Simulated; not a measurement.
# CsF6Pb, PBE: a self-consistent calculation at fixed positions

Program: an electronic-structure code (development build), plane waves with its own PAW datasets. The cell is a known structure type with other elements put in, at an estimated volume. It was generated, and needn't be a real material.

## Input

Lengths are in Å, energies in eV and positions fractional. Keys for the starting density, mixing and convergence are left out.

```yaml
crystal:
  lattice:
    - [3.94533, 2.277834, 2.744318]
    - [-3.94533, 2.277834, 2.744318]
    - [0.0, -4.555677, 2.744318]
  atoms:
    - { symbol: Cs, position: [0.5, 0.5, 0.5] }
    - { symbol: F, position: [0.716, 0.789, 0.103] }
    - { symbol: F, position: [0.103, 0.716, 0.789] }
    - { symbol: F, position: [0.789, 0.103, 0.716] }
    - { symbol: F, position: [0.284, 0.211, 0.897] }
    - { symbol: F, position: [0.897, 0.284, 0.211] }
    - { symbol: F, position: [0.211, 0.897, 0.284] }
    - { symbol: Pb, position: [0.0, 0.0, 0.0] }
kpoints:
  mp_grid: { grid: [4, 4, 4], shift: [0.0, 0.0, 0.0] }
magnetization:
  spin_polarized: false
scf:
  occupations: { method: fermi_dirac }
  lower_state_search: "off"
hamiltonian:
  pseudopotentials: { kind: paw }
  xc: pbe
basis:
  ecutwfc: 420
```

## Result

- Free energy: -22424.4116 eV per cell, -2803.0515 eV per atom (its zero depends on the PAW datasets)
- Energy extrapolated to zero smearing: -22424.2811 eV per cell
- Valence electrons: 65
- k-points at the start of the run: 14
- Spin: not polarised

Electrons near each atom are the smooth valence density's integral over a sphere (radii in Å: Cs 1.40, F 0.96, Pb 1.40). The spheres may overlap, only waves up to 11 Å⁻¹ are summed, and the values aren't ionic charges.

| Atom | Electrons |
|---|---|
| Cs 1 | 6.68 |
| F 2 | 6.69 |
| F 3 | 6.69 |
| F 4 | 6.69 |
| F 5 | 6.69 |
| F 6 | 6.69 |
| F 7 | 6.69 |
| Pb 8 | 13.01 |

Long-wave Fourier components of the smooth valence density, as its integral over the cell times exp(-iG·r), in electrons:

| h k l | d, Å | Re | Im |
|---|---|---|---|
| 0 0 1 | 5.258 | 15.5 | 0.00 |
| 1 0 0 | 5.258 | 15.5 | 0.00 |
| 0 1 0 | 5.258 | 15.5 | 0.00 |
| 1 0 -1 | 3.945 | 10.6 | 0.00 |
| 1 -1 0 | 3.945 | 10.6 | 0.00 |
| 0 1 -1 | 3.945 | 10.6 | 0.00 |
| 0 1 1 | 3.526 | 14.8 | 0.00 |
| 1 0 1 | 3.526 | 14.8 | 0.00 |
| 1 1 0 | 3.526 | 14.8 | 0.00 |
| 1 1 -1 | 3.156 | 11.2 | 0.00 |
| 1 -1 1 | 3.156 | 11.2 | 0.00 |
| 1 -1 -1 | 3.156 | 11.2 | 0.00 |
| 1 1 1 | 2.744 | -19.9 | 0.00 |
| 0 0 2 | 2.629 | -6.69 | 0.00 |

This state isn't known to be the ground state.
